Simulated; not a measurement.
# Na4As4Se4, PBE: a self-consistent calculation at fixed positions

Program: an electronic-structure code (development build), plane waves with its own PAW datasets. The cell is a known structure type with other elements put in, then strained and with its atoms displaced. It was generated, and needn't be a real material.

## Input

Lengths are in Å, energies in eV and positions fractional. Keys for the starting density, mixing and convergence are left out.

```yaml
crystal:
  lattice:
    - [6.178881, 0.019715, -0.01275]
    - [0.019715, 6.172089, -0.015423]
    - [-0.01275, -0.015423, 6.179491]
  atoms:
    - { symbol: Na, position: [0.990636, 0.997155, 0.011383] }
    - { symbol: Na, position: [0.514181, 0.008333, 0.496521] }
    - { symbol: Na, position: [0.492776, 0.507405, 0.013532] }
    - { symbol: Na, position: [0.019783, 0.494157, 0.498728] }
    - { symbol: As, position: [0.609039, 0.618443, 0.621311] }
    - { symbol: As, position: [0.896838, 0.375835, 0.122662] }
    - { symbol: As, position: [0.112661, 0.900827, 0.379503] }
    - { symbol: As, position: [0.384041, 0.113283, 0.882926] }
    - { symbol: Se, position: [0.389085, 0.386474, 0.372727] }
    - { symbol: Se, position: [0.119437, 0.614413, 0.886523] }
    - { symbol: Se, position: [0.879123, 0.122533, 0.625036] }
    - { symbol: Se, position: [0.611391, 0.879138, 0.121476] }
kpoints:
  mp_grid: { grid: [3, 3, 3], shift: [0.0, 0.5, 0.0] }
magnetization:
  spin_polarized: false
scf:
  occupations: { method: fermi_dirac }
  lower_state_search: "off"
hamiltonian:
  pseudopotentials: { kind: paw }
  xc: pbe
basis:
  ecutwfc: 420
```

## Result

- Free energy: -47242.1546 eV per cell, -3936.8462 eV per atom (its zero depends on the PAW datasets)
- Energy extrapolated to zero smearing: -47242.0212 eV per cell
- Valence electrons: 160
- k-points at the start of the run: 14
- Spin: not polarised

Electrons near each atom are the smooth valence density's integral over a sphere (radii in Å: Na 1.40, As 1.40, Se 1.40). The spheres may overlap, only waves up to 11 Å⁻¹ are summed, and the values aren't ionic charges.

| Atom | Electrons |
|---|---|
| Na 1 | 8.85 |
| Na 2 | 8.83 |
| Na 3 | 8.85 |
| Na 4 | 8.77 |
| As 5 | 13.77 |
| As 6 | 13.81 |
| As 7 | 13.80 |
| As 8 | 13.78 |
| Se 9 | 15.03 |
| Se 10 | 15.00 |
| Se 11 | 15.00 |
| Se 12 | 15.03 |

Long-wave Fourier components of the smooth valence density, as its integral over the cell times exp(-iG·r), in electrons:

| h k l | d, Å | Re | Im |
|---|---|---|---|
| 0 0 1 | 6.179 | 1.16 | -2.50 |
| 1 0 0 | 6.179 | -0.63 | -1.11 |
| 0 1 0 | 6.172 | 0.70 | -1.53 |
| 1 1 0 | 4.381 | 0.83 | 2.26 |
| 1 0 -1 | 4.378 | 1.58 | -3.21 |
| 0 1 -1 | 4.378 | 0.11 | 3.72 |
| 1 0 1 | 4.360 | -0.27 | 0.49 |
| 0 1 1 | 4.356 | -0.92 | 3.68 |
| 1 -1 0 | 4.353 | 0.53 | 7.46 |
| 1 1 -1 | 3.585 | -9.33 | -1.07 |
| 1 1 1 | 3.563 | -9.75 | 0.78 |
| 1 -1 1 | 3.560 | -9.22 | -3.26 |
| 1 -1 -1 | 3.558 | -9.26 | 4.00 |
| 0 0 2 | 3.090 | 30.8 | -1.86 |

This state isn't known to be the ground state.
